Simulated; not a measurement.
# NdSi2Ru2SnCu2Mn, PBE: a self-consistent calculation at fixed positions

Program: an electronic-structure code (development build), plane waves with its own PAW datasets. The cell is a stack of two films. It was generated, and needn't be a real material.

## Input

Lengths are in Å, energies in eV and positions fractional. Keys for the starting density, mixing and convergence are left out.

```yaml
crystal:
  lattice:
    - [4.471005, 0.01091, 0.000324]
    - [0.01091, 4.368071, -0.058843]
    - [0.000658, -0.11933, 8.953409]
  atoms:
    - { symbol: Nd, position: [0.146296, 0.672509, 0.307361], spin: -3.0 }
    - { symbol: Si, position: [0.677641, 0.176502, 0.483692] }
    - { symbol: Si, position: [0.723162, 0.186355, 0.213609] }
    - { symbol: Ru, position: [0.739921, 0.674622, 0.077101], spin: 2.0 }
    - { symbol: Ru, position: [0.205281, 0.160578, 0.097377], spin: -2.0 }
    - { symbol: Sn, position: [0.351612, 0.385513, 0.659154] }
    - { symbol: Cu, position: [0.902107, 0.360922, 0.843471], spin: 1.0 }
    - { symbol: Cu, position: [0.401504, 0.96174, 0.833372], spin: 1.0 }
    - { symbol: Mn, position: [0.90922, 0.882705, 0.676545], spin: 4.5 }
kpoints:
  mp_grid: { grid: [4, 4, 2], shift: [0.5, 0.5, 0.5] }
magnetization:
  spin_polarized: true
scf:
  occupations: { method: fermi_dirac, width: 0.0908 }
hamiltonian:
  pseudopotentials: { kind: paw }
  xc: pbe
basis:
  ecutwfc: 420
```

## Result

- Free energy: -43531.0739 eV per cell, -4836.7860 eV per atom (its zero depends on the PAW datasets)
- Energy extrapolated to zero smearing: -43530.9470 eV per cell
- Valence electrons: 121
- k-points at the start of the run: 16
- Spin: collinear
- Total spin moment of the cell: about 1.3 μB

Electrons near each atom are the smooth valence density's integral over a sphere (radii in Å: Nd 1.40, Si 1.40, Ru 1.40, Sn 1.40, Cu 1.40, Mn 1.40). The spheres may overlap, only waves up to 11 Å⁻¹ are summed, and the values aren't ionic charges. The spin moments are the program's own, from other spheres that don't overlap.

| Atom | Electrons | Spin moment, μB |
|---|---|---|
| Nd 1 | 11.64 | -3.04 |
| Si 2 | 3.46 | -0.03 |
| Si 3 | 3.70 | 0.00 |
| Ru 4 | 15.02 | 0.26 |
| Ru 5 | 15.08 | 0.24 |
| Sn 6 | 12.49 | 0.00 |
| Cu 7 | 18.46 | 0.06 |
| Cu 8 | 18.47 | 0.06 |
| Mn 9 | 14.19 | 3.51 |

Long-wave Fourier components of the smooth valence density, as its integral over the cell times exp(-iG·r), in electrons:

| h k l | d, Å | Re | Im |
|---|---|---|---|
| 0 0 1 | 8.951 | 24.5 | 23.6 |
| 0 0 2 | 4.476 | -22.4 | -6.37 |
| 1 0 0 | 4.471 | 11.4 | -4.74 |
| 0 1 0 | 4.367 | 5.10 | -2.53 |
| 1 0 1 | 4.000 | -3.72 | 1.56 |
| 1 0 -1 | 3.999 | 4.66 | 6.79 |
| 0 1 -1 | 3.967 | -6.53 | -13.7 |
| 0 1 1 | 3.884 | 13.0 | 3.25 |
| 0 1 -2 | 3.168 | -7.00 | -1.53 |
| 1 0 2 | 3.163 | -3.85 | 5.81 |
| 1 0 -2 | 3.163 | -6.02 | 8.18 |
| 1 1 0 | 3.132 | -19.4 | -12.0 |
| 1 -1 0 | 3.116 | 0.23 | -9.23 |
| 0 1 2 | 3.084 | -0.66 | -2.07 |

This state isn't known to be the ground state. An open f shell has many self-consistent states, and a run often ends in a higher one.
